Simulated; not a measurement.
# Cs2Cu4Br6, r2SCAN: a self-consistent calculation at fixed positions

Program: an electronic-structure code (development build), plane waves with its own PAW datasets. The cell is strained, with displaced atoms. It was generated, and needn't be a real material.

## Input

Lengths are in Å, energies in eV and positions fractional. Keys for the starting density, mixing and convergence are left out.

```yaml
crystal:
  lattice:
    - [4.883597, 6.403031, 0.113267]
    - [4.933996, -6.443322, -0.072547]
    - [-0.02398, -0.087479, -5.880167]
  atoms:
    - { symbol: Cs, position: [0.675068, 0.320231, 0.75794] }
    - { symbol: Cs, position: [0.318755, 0.678661, 0.243845] }
    - { symbol: Cu, position: [0.850932, 0.838314, 0.990563] }
    - { symbol: Cu, position: [0.152394, 0.153817, 0.50891] }
    - { symbol: Cu, position: [0.160426, 0.16257, 0.998519] }
    - { symbol: Cu, position: [0.84982, 0.847568, 0.504846] }
    - { symbol: Br, position: [0.112343, 0.881991, 0.751319] }
    - { symbol: Br, position: [0.886258, 0.123951, 0.256295] }
    - { symbol: Br, position: [0.593881, 0.832031, 0.744897] }
    - { symbol: Br, position: [0.396747, 0.162745, 0.243458] }
    - { symbol: Br, position: [0.81996, 0.597522, 0.236418] }
    - { symbol: Br, position: [0.167669, 0.391963, 0.765064] }
kpoints:
  mp_grid: { grid: [3, 3, 3], shift: [0.5, 0.0, 0.5] }
magnetization:
  spin_polarized: false
scf:
  occupations: { method: fermi_dirac }
  lower_state_search: "off"
hamiltonian:
  pseudopotentials: { kind: paw }
  xc: r2scan
basis:
  ecutwfc: 500
```

## Result

- Free energy: -54665.0002 eV per cell, -4555.4167 eV per atom (its zero depends on the PAW datasets)
- Energy extrapolated to zero smearing: -54665.0002 eV per cell
- Valence electrons: 136
- k-points at the start of the run: 14
- Spin: not polarised

Electrons near each atom are the smooth valence density's integral over a sphere (radii in Å: Cs 1.40, Cu 1.40, Br 1.40). The spheres may overlap, only waves up to 11 Å⁻¹ are summed, and the values aren't ionic charges.

| Atom | Electrons |
|---|---|
| Cs 1 | 6.68 |
| Cs 2 | 6.68 |
| Cu 3 | 18.42 |
| Cu 4 | 18.39 |
| Cu 5 | 18.56 |
| Cu 6 | 18.35 |
| Br 7 | 6.20 |
| Br 8 | 6.16 |
| Br 9 | 6.15 |
| Br 10 | 6.17 |
| Br 11 | 6.16 |
| Br 12 | 6.21 |

Long-wave Fourier components of the smooth valence density, as its integral over the cell times exp(-iG·r), in electrons:

| h k l | d, Å | Re | Im |
|---|---|---|---|
| 0 1 0 | 7.830 | 38.8 | -0.57 |
| 1 0 0 | 7.769 | 40.0 | -1.01 |
| 1 -1 0 | 6.421 | 66.6 | -1.32 |
| 0 0 1 | 5.878 | 1.47 | 2.70 |
| 1 1 0 | 4.909 | -22.4 | -0.32 |
| 1 0 -1 | 4.744 | 0.16 | -2.44 |
| 0 1 1 | 4.726 | -2.51 | 1.40 |
| 0 1 -1 | 4.676 | -2.70 | -1.92 |
| 1 0 1 | 4.633 | -1.26 | 0.58 |
| 1 -1 -1 | 4.401 | 1.11 | -4.33 |
| 1 -1 1 | 4.274 | -1.46 | 1.16 |
| 1 -2 0 | 3.936 | 38.9 | -0.38 |
| 0 2 0 | 3.915 | -32.6 | 0.12 |
| 2 -1 0 | 3.912 | 44.8 | -1.21 |

This state isn't known to be the ground state.
